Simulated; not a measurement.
# Li5S9, a composed functional: a self-consistent calculation at fixed positions

Program: an electronic-structure code (development build), plane waves with its own PAW datasets. The system is an isolated atom, molecule or cluster in a periodic box.

## Input

Lengths are in Å, energies in eV and positions fractional. Keys for the starting density, mixing and convergence are left out.

```yaml
crystal:
  lattice:
    - [15.572849, 0.0, 0.0]
    - [0.0, 14.939339, 0.0]
    - [0.0, 0.0, 15.339992]
  atoms:
    - { symbol: Li, position: [0.523722362, 0.41982061, 0.525175079] }
    - { symbol: S, position: [0.584938431, 0.384434525, 0.385136097] }
    - { symbol: S, position: [0.62343826, 0.48853022, 0.607088949] }
    - { symbol: S, position: [0.476152161, 0.287542798, 0.591823023] }
    - { symbol: S, position: [0.414309629, 0.523386385, 0.490794876] }
    - { symbol: Li, position: [0.319315244, 0.456563965, 0.422173499] }
    - { symbol: Li, position: [0.666154414, 0.610768232, 0.529853477] }
    - { symbol: S, position: [0.379207228, 0.401288562, 0.2800327] }
    - { symbol: Li, position: [0.416827434, 0.341026586, 0.717069456] }
    - { symbol: S, position: [0.275845444, 0.329302454, 0.481397477] }
    - { symbol: S, position: [0.554518231, 0.712457202, 0.493828412] }
    - { symbol: S, position: [0.428444938, 0.496601793, 0.7199673] }
    - { symbol: S, position: [0.724154556, 0.563265504, 0.402717007] }
    - { symbol: Li, position: [0.650402662, 0.640067152, 0.296657881] }
kpoints:
  mp_grid: { grid: [1, 1, 1], shift: [0.0, 0.0, 0.0] }
magnetization:
  spin_polarized: false
scf:
  occupations: { method: fermi_dirac }
  lower_state_search: "off"
hamiltonian:
  pseudopotentials: { kind: paw }
  xc: { exchange: r2scan, correlation: pbe }
basis:
  ecutwfc: 500
```

## Result

- Free energy: -9164.5758 eV per cell, -654.6126 eV per atom (its zero depends on the PAW datasets)
- Energy extrapolated to zero smearing: -9164.1017 eV per cell
- Valence electrons: 69
- k-points at the start of the run: 1
- Spin: not polarised

Electrons near each atom are the smooth valence density's integral over a sphere (radii in Å: Li 1.40, S 1.32). The spheres may overlap, only waves up to 11 Å⁻¹ are summed, and the values aren't ionic charges.

| Atom | Electrons |
|---|---|
| Li 1 | 3.14 |
| S 2 | 4.78 |
| S 3 | 4.96 |
| S 4 | 4.97 |
| S 5 | 4.95 |
| Li 6 | 3.19 |
| Li 7 | 2.97 |
| S 8 | 4.82 |
| Li 9 | 2.70 |
| S 10 | 4.87 |
| S 11 | 4.87 |
| S 12 | 4.87 |
| S 13 | 5.04 |
| Li 14 | 2.38 |

Long-wave Fourier components of the smooth valence density, as its integral over the cell times exp(-iG·r), in electrons:

| h k l | d, Å | Re | Im |
|---|---|---|---|
| 1 0 0 | 15.573 | -46.6 | -0.33 |
| 0 0 1 | 15.340 | -48.2 | -1.79 |
| 0 1 0 | 14.939 | -48.2 | -10.6 |
| 1 0 1 | 10.928 | 34.0 | -5.57 |
| 1 0 -1 | 10.928 | 29.0 | 0.95 |
| 1 1 0 | 10.781 | 17.7 | 6.69 |
| 1 -1 0 | 10.781 | 45.7 | -8.44 |
| 0 1 1 | 10.703 | 34.2 | 7.15 |
| 0 1 -1 | 10.703 | 30.3 | 3.59 |
| 1 1 1 | 8.820 | -13.4 | 4.98 |
| 1 1 -1 | 8.820 | -7.11 | -5.01 |
| 1 -1 1 | 8.820 | -29.6 | 5.03 |
| 1 -1 -1 | 8.820 | -30.5 | 6.80 |
| 2 0 0 | 7.786 | 8.18 | 1.36 |

This state isn't known to be the ground state.
